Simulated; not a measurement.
# GeCl3, CAM-B3LYP: a self-consistent calculation at fixed positions

Program: an electronic-structure code (development build), plane waves with its own PAW datasets. The system is an isolated atom, molecule or cluster in a periodic box.

## Input

Lengths are in Å, energies in eV and positions fractional. Keys for the starting density, mixing and convergence are left out.

```yaml
crystal:
  lattice:
    - [12.908998, 0.0, 0.0]
    - [0.0, 12.908998, 0.0]
    - [0.0, 0.0, 12.908998]
  atoms:
    - { symbol: Ge, position: [0.5, 0.5, 0.5], spin: 1.0 }
    - { symbol: Cl, position: [0.664242382, 0.5, 0.567473532] }
    - { symbol: Cl, position: [0.417878809, 0.642238076, 0.567473532] }
    - { symbol: Cl, position: [0.417878809, 0.357761924, 0.567473532] }
kpoints:
  mp_grid: { grid: [1, 1, 1], shift: [0, 0, 0] }
magnetization:
  spin_polarized: true
scf:
  occupations: { method: gaussian, width: 0.0677 }
hamiltonian:
  pseudopotentials: { kind: paw }
  xc: cam_b3lyp
basis:
  ecutwfc: 420
```

## Result

- Free energy: -7563.4455 eV per cell, -1890.8614 eV per atom (its zero depends on the PAW datasets)
- Valence electrons: 35
- k-points at the start of the run: 1
- Spin: collinear
- Total spin moment of the cell: about 1.0 μB

Electrons near each atom are the smooth valence density's integral over a sphere (radii in Å: Ge 1.40, Cl 1.28). The spheres may overlap, only waves up to 11 Å⁻¹ are summed, and the values aren't ionic charges. The spin moments are the program's own, from other spheres that don't overlap.

| Atom | Electrons | Spin moment, μB |
|---|---|---|
| Ge 1 | 12.67 | 0.18 |
| Cl 2 | 6.13 | 0.15 |
| Cl 3 | 6.13 | 0.15 |
| Cl 4 | 6.13 | 0.15 |

Long-wave Fourier components of the smooth valence density, as its integral over the cell times exp(-iG·r), in electrons:

| h k l | d, Å | Re | Im |
|---|---|---|---|
| 0 0 1 | 12.909 | -32.0 | 8.47 |
| 0 1 0 | 12.909 | -28.7 | 0.00 |
| 1 0 0 | 12.909 | -28.7 | -0.87 |
| 0 1 1 | 9.128 | 26.4 | -6.14 |
| 0 1 -1 | 9.128 | 26.4 | 6.14 |
| 1 0 1 | 9.128 | 26.8 | -5.38 |
| 1 0 -1 | 9.128 | 26.1 | 6.90 |
| 1 1 0 | 9.128 | 23.5 | -1.56 |
| 1 -1 0 | 9.128 | 23.5 | -1.56 |
| 1 1 1 | 7.453 | -21.3 | 5.59 |
| 1 1 -1 | 7.453 | -22.5 | -2.86 |
| 1 -1 1 | 7.453 | -21.3 | 5.59 |
| 1 -1 -1 | 7.453 | -22.5 | -2.86 |
| 0 0 2 | 6.455 | 24.5 | -13.7 |

This state isn't known to be the ground state.
